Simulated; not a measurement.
# Br4Si4Nb4Cl, PBE: a self-consistent calculation at fixed positions

Program: an electronic-structure code (development build), plane waves with its own PAW datasets. The cell is a crystal's, with a point defect. It was generated, and needn't be a real material.

## Input

Lengths are in Å, energies in eV and positions fractional. Keys for the starting density, mixing and convergence are left out.

```yaml
crystal:
  lattice:
    - [6.399677, -0.078603, 0.157031]
    - [-0.079599, 6.524735, -0.088304]
    - [-1.026115, -0.075076, 6.548269]
  atoms:
    - { symbol: Br, position: [0.082864, 0.361977, 0.353329] }
    - { symbol: Br, position: [0.910208, 0.797314, 0.11638] }
    - { symbol: Br, position: [0.925442, 0.733549, 0.618658] }
    - { symbol: Br, position: [0.08187, 0.210817, 0.856897] }
    - { symbol: Si, position: [0.445288, 0.783782, 0.474418] }
    - { symbol: Si, position: [0.524934, 0.250266, 0.032463] }
    - { symbol: Si, position: [0.57259, 0.230363, 0.51931] }
    - { symbol: Si, position: [0.438765, 0.727653, 0.973927] }
    - { symbol: Nb, position: [0.319449, 0.05403, 0.266817] }
    - { symbol: Nb, position: [0.705766, 0.534191, 0.29649] }
    - { symbol: Nb, position: [0.699367, 0.981579, 0.789323] }
    - { symbol: Nb, position: [0.318002, 0.452654, 0.708388] }
    - { symbol: Cl, position: [0.735746, 0.968114, 0.364682] }
kpoints:
  mp_grid: { grid: [3, 3, 3], shift: [0.0, 0.5, 0.5] }
magnetization:
  spin_polarized: false
scf:
  occupations: { method: fermi_dirac }
  lower_state_search: "off"
hamiltonian:
  pseudopotentials: { kind: paw }
  xc: pbe
basis:
  ecutwfc: 420
```

## Result

- Free energy: -32959.5583 eV per cell, -2535.3506 eV per atom (its zero depends on the PAW datasets)
- Energy extrapolated to zero smearing: -32959.3831 eV per cell
- Valence electrons: 103
- k-points at the start of the run: 14
- Spin: not polarised

Electrons near each atom are the smooth valence density's integral over a sphere (radii in Å: Br 1.40, Si 1.40, Nb 1.40, Cl 1.28). The spheres may overlap, only waves up to 11 Å⁻¹ are summed, and the values aren't ionic charges.

| Atom | Electrons |
|---|---|
| Br 1 | 6.22 |
| Br 2 | 6.29 |
| Br 3 | 6.27 |
| Br 4 | 6.19 |
| Si 5 | 3.51 |
| Si 6 | 3.34 |
| Si 7 | 3.71 |
| Si 8 | 3.17 |
| Nb 9 | 11.50 |
| Nb 10 | 11.33 |
| Nb 11 | 11.36 |
| Nb 12 | 11.33 |
| Cl 13 | 6.48 |

Long-wave Fourier components of the smooth valence density, as its integral over the cell times exp(-iG·r), in electrons:

| h k l | d, Å | Re | Im |
|---|---|---|---|
| 0 0 1 | 6.570 | -8.34 | -4.87 |
| 0 1 0 | 6.522 | 5.17 | -0.97 |
| 1 0 0 | 6.345 | -7.92 | 6.57 |
| 1 0 -1 | 4.896 | -2.20 | -1.77 |
| 0 1 -1 | 4.690 | 4.46 | 0.75 |
| 1 -1 0 | 4.613 | 12.6 | 4.10 |
| 0 1 1 | 4.569 | 7.33 | -2.04 |
| 1 1 0 | 4.485 | -17.0 | 9.10 |
| 1 0 1 | 4.292 | 5.16 | -0.45 |
| 1 -1 -1 | 3.919 | 26.6 | -1.41 |
| 1 1 -1 | 3.911 | 27.3 | -6.49 |
| 1 -1 1 | 3.646 | -22.8 | 2.79 |
| 1 1 1 | 3.527 | -19.9 | 4.28 |
| 0 0 2 | 3.285 | -22.8 | 9.18 |

This state isn't known to be the ground state.
